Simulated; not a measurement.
# Sc2Cd6, a composed functional: a self-consistent calculation at fixed positions

Program: an electronic-structure code (development build), plane waves with its own PAW datasets. The cell is a crystal's, with a point defect. It was generated, and needn't be a real material.

## Input

Lengths are in Å, energies in eV and positions fractional. Keys for the starting density, mixing and convergence are left out.

```yaml
crystal:
  lattice:
    - [3.082423, 5.514999, 0.05912]
    - [-3.123114, 5.538492, 0.081845]
    - [-0.017422, 0.062396, 4.868031]
  atoms:
    - { symbol: Sc, position: [0.322297, 0.29521, 0.203627] }
    - { symbol: Cd, position: [0.619051, 0.718497, 0.73526] }
    - { symbol: Cd, position: [0.795916, 0.797611, 0.2576] }
    - { symbol: Cd, position: [0.105358, 0.640929, 0.726731] }
    - { symbol: Cd, position: [0.439067, 0.743001, 0.311018] }
    - { symbol: Cd, position: [0.160802, 0.18328, 0.660255] }
    - { symbol: Sc, position: [0.813575, 0.352918, 0.201837] }
    - { symbol: Cd, position: [0.639927, 0.211728, 0.756901] }
kpoints:
  mp_grid: { grid: [2, 2, 3], shift: [0, 0, 0] }
magnetization:
  spin_polarized: false
scf:
  occupations: { method: fermi_dirac }
hamiltonian:
  pseudopotentials: { kind: paw }
  xc:
    exchange: pbe
    correlation: pbe
    exx: { coeff: 0.177, omega: 0.191 }
basis:
  ecutwfc: 420
```

## Result

The hybrid ran on the mesh above. Its free energy and density were then corrected to a 4×4×4 mesh, by adding the change that a PBE run showed between the two meshes.

- Free energy: -53811.1281 eV per cell, -6726.3910 eV per atom (its zero depends on the PAW datasets)
- Valence electrons: 142
- k-points at the start of the run: 8
- Spin: not polarised

Electrons near each atom are the smooth valence density's integral over a sphere (radii in Å: Sc 1.40, Cd 1.40). The spheres may overlap, only waves up to 11 Å⁻¹ are summed, and the values aren't ionic charges.

| Atom | Electrons |
|---|---|
| Sc 1 | 9.53 |
| Cd 2 | 19.04 |
| Cd 3 | 19.02 |
| Cd 4 | 18.79 |
| Cd 5 | 19.20 |
| Cd 6 | 18.95 |
| Sc 7 | 9.65 |
| Cd 8 | 18.85 |

Long-wave Fourier components of the smooth valence density, as its integral over the cell times exp(-iG·r), in electrons:

| h k l | d, Å | Re | Im |
|---|---|---|---|
| 1 1 0 | 5.525 | -18.3 | -5.88 |
| 0 1 0 | 5.428 | -6.77 | 16.0 |
| 1 0 0 | 5.394 | -12.5 | 10.2 |
| 0 0 1 | 4.867 | -14.4 | 15.8 |
| 1 1 1 | 3.699 | -5.87 | 12.7 |
| 0 1 1 | 3.658 | 12.9 | -7.68 |
| 1 0 1 | 3.625 | 7.02 | 16.2 |
| 1 1 -1 | 3.607 | 12.8 | 8.35 |
| 1 0 -1 | 3.602 | -7.99 | 2.31 |
| 0 1 -1 | 3.590 | -19.4 | -5.06 |
| 1 2 0 | 3.178 | 2.36 | -15.2 |
| 2 1 0 | 3.157 | -14.5 | 18.5 |
| 1 -1 0 | 3.103 | 8.35 | 11.3 |
| 2 2 0 | 2.763 | -32.7 | 2.66 |

This state isn't known to be the ground state.
